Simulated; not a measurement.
# Sr4N8Si4, r2SCAN: a self-consistent calculation at fixed positions

Program: an electronic-structure code (development build), plane waves with its own PAW datasets. The cell is a slab in vacuum. It was generated, and needn't be a real material.

## Input

Lengths are in Å, energies in eV and positions fractional. Keys for the starting density, mixing and convergence are left out.

```yaml
crystal:
  lattice:
    - [6.146027, 0.0, 0.0]
    - [0.043389, 7.425956, 0.0]
    - [0.0, 0.0, 16.630037]
  atoms:
    - { symbol: Sr, position: [0.016092, 0.609349, 0.295872] }
    - { symbol: Sr, position: [0.655836, 0.080511, 0.038393] }
    - { symbol: Sr, position: [0.43836, 0.432667, 0.177534] }
    - { symbol: Sr, position: [0.194977, 0.939399, 0.125456] }
    - { symbol: "N", position: [0.070416, 0.578097, 0.117651] }
    - { symbol: "N", position: [0.565047, 0.096902, 0.207685] }
    - { symbol: "N", position: [0.74182, 0.433168, 0.062323] }
    - { symbol: "N", position: [0.910408, 0.922815, 0.250125] }
    - { symbol: Si, position: [0.849408, 0.159226, 0.255219] }
    - { symbol: Si, position: [0.829576, 0.62368, 0.053841] }
    - { symbol: Si, position: [0.642945, 0.854459, 0.210699] }
    - { symbol: Si, position: [0.014796, 0.386033, 0.09406] }
    - { symbol: "N", position: [0.17197, 0.247743, 0.041275] }
    - { symbol: "N", position: [0.484543, 0.75479, 0.268576] }
    - { symbol: "N", position: [0.671549, 0.767351, 0.122669] }
    - { symbol: "N", position: [0.963633, 0.280472, 0.198048] }
kpoints:
  mp_grid: { grid: [3, 3, 1], shift: [0.5, 0.0, 0.0] }
magnetization:
  spin_polarized: false
scf:
  occupations: { method: fermi_dirac, width: 0.1085 }
  lower_state_search: "off"
hamiltonian:
  pseudopotentials: { kind: paw }
  xc: r2scan
basis:
  ecutwfc: 500
```

## Result

- Free energy: -19859.5586 eV per cell, -1241.2224 eV per atom (its zero depends on the PAW datasets)
- Energy extrapolated to zero smearing: -19859.4346 eV per cell
- Valence electrons: 96
- k-points at the start of the run: 5
- Spin: not polarised

Electrons near each atom are the smooth valence density's integral over a sphere (radii in Å: Sr 1.40, N 1.02, Si 1.40). The spheres may overlap, only waves up to 11 Å⁻¹ are summed, and the values aren't ionic charges.

| Atom | Electrons |
|---|---|
| Sr 1 | 7.95 |
| Sr 2 | 7.97 |
| Sr 3 | 8.02 |
| Sr 4 | 8.00 |
| N 5 | 5.26 |
| N 6 | 4.86 |
| N 7 | 5.27 |
| N 8 | 5.00 |
| Si 9 | 5.20 |
| Si 10 | 5.34 |
| Si 11 | 6.25 |
| Si 12 | 6.41 |
| N 13 | 4.83 |
| N 14 | 4.90 |
| N 15 | 5.11 |
| N 16 | 5.17 |

Long-wave Fourier components of the smooth valence density, as its integral over the cell times exp(-iG·r), in electrons:

| h k l | d, Å | Re | Im |
|---|---|---|---|
| 0 0 1 | 16.630 | 44.4 | -67.5 |
| 0 0 2 | 8.315 | -17.0 | -41.5 |
| 0 1 0 | 7.426 | -0.58 | 0.71 |
| 0 1 1 | 6.781 | 6.15 | -7.22 |
| 0 1 -1 | 6.781 | -4.66 | -8.66 |
| 1 0 0 | 6.146 | 6.28 | 9.51 |
| 1 0 1 | 5.765 | 5.11 | 0.34 |
| 1 0 -1 | 5.765 | -4.94 | 9.52 |
| 0 0 3 | 5.543 | -8.38 | -3.80 |
| 0 1 2 | 5.539 | -6.03 | -10.3 |
| 0 1 -2 | 5.539 | 4.67 | -10.3 |
| 1 0 2 | 4.942 | 0.18 | 2.50 |
| 1 0 -2 | 4.942 | -1.96 | -1.05 |
| 1 1 0 | 4.748 | -8.38 | 3.66 |

This state isn't known to be the ground state.
